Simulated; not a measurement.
# Sr2F12Mn2, r2SCAN: a self-consistent calculation at fixed positions

Program: an electronic-structure code (development build), plane waves with its own PAW datasets. The cell is a known structure type with other elements put in, at an estimated volume. It was generated, and needn't be a real material.

## Input

Lengths are in Å, energies in eV and positions fractional. Keys for the starting density, mixing and convergence are left out.

```yaml
crystal:
  lattice:
    - [4.919712, 0.0, 0.0]
    - [0.0, 4.919712, 0.0]
    - [0.0, 0.0, 8.460771]
  atoms:
    - { symbol: Sr, position: [0.0, 0.0, 0.0] }
    - { symbol: Sr, position: [0.0, 0.0, 0.5] }
    - { symbol: F, position: [0.196, 0.196, 0.25] }
    - { symbol: F, position: [0.804, 0.196, 0.75] }
    - { symbol: F, position: [0.804, 0.804, 0.25] }
    - { symbol: F, position: [0.196, 0.804, 0.75] }
    - { symbol: F, position: [0.804, 0.804, 0.75] }
    - { symbol: F, position: [0.196, 0.804, 0.25] }
    - { symbol: F, position: [0.196, 0.196, 0.75] }
    - { symbol: F, position: [0.804, 0.196, 0.25] }
    - { symbol: F, position: [0.0, 0.5, 0.5] }
    - { symbol: F, position: [0.5, 0.0, 0.0] }
    - { symbol: F, position: [0.5, 0.5, 0.0] }
    - { symbol: F, position: [0.5, 0.5, 0.5] }
    - { symbol: Mn, position: [0.5, 0.5, 0.25] }
    - { symbol: Mn, position: [0.5, 0.5, 0.75] }
kpoints:
  mp_grid: { grid: [4, 4, 2], shift: [0.0, 0.0, 0.5] }
magnetization:
  spin_polarized: false
scf:
  occupations: { method: fermi_dirac }
  lower_state_search: "off"
hamiltonian:
  pseudopotentials: { kind: paw }
  xc: r2scan
basis:
  ecutwfc: 500
```

## Result

- Free energy: -24632.8609 eV per cell, -1539.5538 eV per atom (its zero depends on the PAW datasets)
- Energy extrapolated to zero smearing: -24632.5456 eV per cell
- Valence electrons: 134
- k-points at the start of the run: 6
- Spin: not polarised

Electrons near each atom are the smooth valence density's integral over a sphere (radii in Å: Sr 1.40, F 0.96, Mn 1.40). The spheres may overlap, only waves up to 11 Å⁻¹ are summed, and the values aren't ionic charges.

| Atom | Electrons |
|---|---|
| Sr 1 | 8.05 |
| Sr 2 | 8.05 |
| F 3 | 6.67 |
| F 4 | 6.67 |
| F 5 | 6.67 |
| F 6 | 6.67 |
| F 7 | 6.67 |
| F 8 | 6.67 |
| F 9 | 6.67 |
| F 10 | 6.67 |
| F 11 | 6.68 |
| F 12 | 6.68 |
| F 13 | 6.64 |
| F 14 | 6.64 |
| Mn 15 | 13.96 |
| Mn 16 | 13.96 |

Long-wave Fourier components of the smooth valence density, as its integral over the cell times exp(-iG·r), in electrons:

| h k l | d, Å | Re | Im |
|---|---|---|---|
| 0 1 0 | 4.920 | -6.68 | 0.00 |
| 1 0 0 | 4.920 | -6.68 | 0.00 |
| 0 1 1 | 4.253 | 12.9 | 0.00 |
| 0 1 -1 | 4.253 | 12.9 | 0.00 |
| 1 0 1 | 4.253 | -12.9 | 0.00 |
| 1 0 -1 | 4.253 | -12.9 | 0.00 |
| 0 0 2 | 4.230 | -35.7 | 0.00 |
| 1 1 0 | 3.479 | 37.6 | 0.00 |
| 1 -1 0 | 3.479 | 37.6 | 0.00 |
| 0 1 2 | 3.208 | 4.91 | 0.00 |
| 0 1 -2 | 3.208 | 4.91 | 0.00 |
| 1 0 2 | 3.208 | 4.91 | 0.00 |
| 1 0 -2 | 3.208 | 4.91 | 0.00 |
| 1 1 2 | 2.687 | -15.3 | 0.00 |

This state isn't known to be the ground state.
